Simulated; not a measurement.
# Na4Ag2Sb2, PBE: a self-consistent calculation at fixed positions

Program: an electronic-structure code (development build), plane waves with its own PAW datasets. The cell is a known structure type with other elements put in, at an estimated volume. It was generated, and needn't be a real material.

## Input

Lengths are in Å, energies in eV and positions fractional. Keys for the starting density, mixing and convergence are left out.

```yaml
crystal:
  lattice:
    - [4.482569, 3.753323, 0.0]
    - [4.482569, -3.753323, 0.0]
    - [0.0, 0.0, -5.701379]
  atoms:
    - { symbol: Na, position: [0.683, 0.963, 0.722] }
    - { symbol: Na, position: [0.317, 0.037, 0.222] }
    - { symbol: Na, position: [0.963, 0.683, 0.278] }
    - { symbol: Na, position: [0.037, 0.317, 0.778] }
    - { symbol: Ag, position: [0.5052, 0.5052, 0.0] }
    - { symbol: Ag, position: [0.4948, 0.4948, 0.5] }
    - { symbol: Sb, position: [0.2158, 0.7842, 0.75] }
    - { symbol: Sb, position: [0.7842, 0.2158, 0.25] }
kpoints:
  mp_grid: { grid: [3, 3, 3], shift: [0.0, 0.0, 0.0] }
magnetization:
  spin_polarized: false
scf:
  occupations: { method: tetrahedron }
  lower_state_search: "off"
hamiltonian:
  pseudopotentials: { kind: paw }
  xc: pbe
basis:
  ecutwfc: 420
```

## Result

- Free energy: -34098.0995 eV per cell, -4262.2624 eV per atom (its zero depends on the PAW datasets)
- Valence electrons: 104
- k-points at the start of the run: 8
- Spin: not polarised

Electrons near each atom are the smooth valence density's integral over a sphere (radii in Å: Na 1.40, Ag 1.40, Sb 1.40). The spheres may overlap, only waves up to 11 Å⁻¹ are summed, and the values aren't ionic charges.

| Atom | Electrons |
|---|---|
| Na 1 | 8.29 |
| Na 2 | 8.29 |
| Na 3 | 8.29 |
| Na 4 | 8.29 |
| Ag 5 | 18.22 |
| Ag 6 | 18.22 |
| Sb 7 | 13.32 |
| Sb 8 | 13.32 |

Long-wave Fourier components of the smooth valence density, as the integral over the cell of the density times exp(-iG·r), in electrons:

| h k l | d, Å | Re | Im |
|---|---|---|---|
| 0 1 0 | 5.755 | -19.1 | 0.00 |
| 1 0 0 | 5.755 | -19.1 | 0.00 |
| 1 1 0 | 4.483 | 36.0 | 0.00 |
| 0 1 1 | 4.051 | -11.7 | -1.96 |
| 0 1 -1 | 4.051 | 11.7 | -1.96 |
| 1 0 1 | 4.051 | 11.7 | -1.96 |
| 1 0 -1 | 4.051 | -11.7 | -1.96 |
| 1 -1 0 | 3.753 | 4.29 | 0.00 |
| 1 1 1 | 3.524 | 0.00 | -5.75 |
| 1 1 -1 | 3.524 | 0.00 | -5.75 |
| 1 -1 1 | 3.135 | -18.4 | 0.00 |
| 1 -1 -1 | 3.135 | 18.4 | 0.00 |
| 0 2 0 | 2.878 | 11.9 | 0.00 |
| 2 0 0 | 2.878 | 11.9 | 0.00 |

This state isn't known to be the ground state.
